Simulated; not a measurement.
# Rh2LuIn2, r2SCAN: a self-consistent calculation at fixed positions

Program: an electronic-structure code (development build), plane waves with its own PAW datasets. The cell is a known structure type with other elements put in, at an estimated volume. It was generated, and needn't be a real material.

## Input

Lengths are in Å, energies in eV and positions fractional. Keys for the starting density, mixing and convergence are left out.

```yaml
crystal:
  lattice:
    - [0.0, 4.485331, 0.0]
    - [4.485331, 0.0, 0.0]
    - [2.242665, 2.242665, -5.211528]
  atoms:
    - { symbol: Rh, position: [0.75, 0.25, 0.5] }
    - { symbol: Rh, position: [0.25, 0.75, 0.5] }
    - { symbol: Lu, position: [0.0, 0.0, 0.0] }
    - { symbol: In, position: [0.375, 0.375, 0.25] }
    - { symbol: In, position: [0.625, 0.625, 0.75] }
kpoints:
  mp_grid: { grid: [5, 5, 4], shift: [0.0, 0.0, 0.5] }
magnetization:
  spin_polarized: false
scf:
  occupations: { method: fermi_dirac }
  lower_state_search: "off"
hamiltonian:
  pseudopotentials: { kind: paw }
  xc: r2scan
basis:
  ecutwfc: 500
```

## Result

- Free energy: -38799.7256 eV per cell, -7759.9451 eV per atom (its zero depends on the PAW datasets)
- Energy extrapolated to zero smearing: -38799.6792 eV per cell
- Valence electrons: 85
- k-points at the start of the run: 30
- Spin: not polarised

Electrons near each atom are the smooth valence density's integral over a sphere (radii in Å: Rh 1.40, Lu 1.40, In 1.40). The spheres may overlap, only waves up to 11 Å⁻¹ are summed, and the values aren't ionic charges.

| Atom | Electrons |
|---|---|
| Rh 1 | 16.28 |
| Rh 2 | 16.28 |
| Lu 3 | 22.58 |
| In 4 | 11.83 |
| In 5 | 11.83 |

Long-wave Fourier components of the smooth valence density, as its integral over the cell times exp(-iG·r), in electrons:

| h k l | d, Å | Re | Im |
|---|---|---|---|
| 0 0 1 | 5.212 | -7.64 | 0.00 |
| 0 1 0 | 4.120 | 6.42 | 0.00 |
| 1 0 0 | 4.120 | 6.42 | 0.00 |
| 1 0 1 | 4.120 | 6.42 | 0.00 |
| 0 1 1 | 4.120 | 6.42 | 0.00 |
| 1 -1 0 | 3.172 | 11.0 | 0.00 |
| 1 1 1 | 3.172 | 11.0 | 0.00 |
| 0 1 -1 | 2.747 | 26.0 | 0.00 |
| 0 1 2 | 2.747 | 26.0 | 0.00 |
| 1 0 2 | 2.747 | 26.0 | 0.00 |
| 1 0 -1 | 2.747 | 26.0 | 0.00 |
| 1 -1 1 | 2.709 | 35.6 | 0.00 |
| 1 1 0 | 2.709 | 35.6 | 0.00 |
| 1 1 2 | 2.709 | 35.6 | 0.00 |

This state isn't known to be the ground state.
